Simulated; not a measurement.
# Y2Mn2O6, PBE +U: a self-consistent calculation at fixed positions

Program: an electronic-structure code (development build), plane waves with its own PAW datasets. The cell is strained, with displaced atoms. It was generated, and needn't be a real material.

## Input

Lengths are in Å, energies in eV and positions fractional. Keys for the starting density, mixing and convergence are left out.

```yaml
crystal:
  lattice:
    - [1.825258, 3.163685, 0.014622]
    - [-3.596764, -0.03104, 0.007104]
    - [-0.022219, 0.065633, 11.343845]
  atoms:
    - { symbol: "Y", position: [0.998292, 0.97883, 0.996666] }
    - { symbol: "Y", position: [0.019854, 0.98241, 0.505227] }
    - { symbol: Mn, position: [0.636242, 0.320145, 0.24821] }
    - { symbol: Mn, position: [0.393392, 0.701848, 0.746495] }
    - { symbol: O, position: [0.003102, 0.916185, 0.257135] }
    - { symbol: O, position: [0.996182, 0.03518, 0.755909] }
    - { symbol: O, position: [0.706068, 0.313531, 0.096538] }
    - { symbol: O, position: [0.364175, 0.663298, 0.593505] }
    - { symbol: O, position: [0.676769, 0.379803, 0.422789] }
    - { symbol: O, position: [0.365611, 0.647338, 0.911721] }
kpoints:
  mp_grid: { grid: [6, 6, 2], shift: [0.5, 0.0, 0.0] }
magnetization:
  spin_polarized: true
scf:
  occupations: { method: fermi_dirac }
hamiltonian:
  pseudopotentials: { kind: paw }
  xc: pbe
  hubbard:
    projectors: all-electron-ortho-atomic
    sites: [{ species: Mn, l: d, u_eff: 5.46 }]
basis:
  ecutwfc: 420
```

## Result

- Free energy: -18905.5782 eV per cell, -1890.5578 eV per atom (its zero depends on the PAW datasets)
- Energy extrapolated to zero smearing: -18905.5779 eV per cell
- Valence electrons: 88
- k-points at the start of the run: 36
- Spin: collinear
- Total spin moment of the cell: about 8.0 μB

Electrons near each atom are the smooth valence density's integral over a sphere (radii in Å: Y 1.40, Mn 1.40, O 0.95). The spheres may overlap, only waves up to 11 Å⁻¹ are summed, and the values aren't ionic charges. The spin moments are the program's own, from other spheres that don't overlap.

| Atom | Electrons | Spin moment, μB |
|---|---|---|
| Y 1 | 8.94 | 0.01 |
| Y 2 | 9.05 | 0.01 |
| Mn 3 | 15.20 | 3.18 |
| Mn 4 | 15.29 | 3.17 |
| O 5 | 5.68 | -0.05 |
| O 6 | 5.67 | -0.04 |
| O 7 | 5.81 | -0.01 |
| O 8 | 5.84 | -0.01 |
| O 9 | 5.76 | -0.04 |
| O 10 | 5.78 | -0.02 |

Long-wave Fourier components of the smooth valence density, as its integral over the cell times exp(-iG·r), in electrons:

| h k l | d, Å | Re | Im |
|---|---|---|---|
| 0 0 1 | 11.343 | -0.49 | 0.81 |
| 0 0 2 | 5.672 | -10.6 | -0.91 |
| 0 0 3 | 3.781 | -0.88 | 1.14 |
| 1 0 0 | 3.148 | -4.24 | 2.47 |
| 1 -1 0 | 3.146 | 4.08 | -1.42 |
| 0 1 0 | 3.100 | 1.47 | 3.41 |
| 1 0 1 | 3.042 | 23.0 | -1.77 |
| 1 -1 1 | 3.033 | -32.2 | 4.87 |
| 1 -1 -1 | 3.030 | 29.7 | -0.54 |
| 1 0 -1 | 3.024 | -21.3 | 3.56 |
| 0 1 1 | 2.997 | -22.6 | 0.74 |
| 0 1 -1 | 2.983 | 24.7 | -3.06 |
| 0 0 4 | 2.836 | 27.5 | 1.27 |
| 1 0 2 | 2.766 | 11.5 | -0.29 |

This state isn't known to be the ground state.
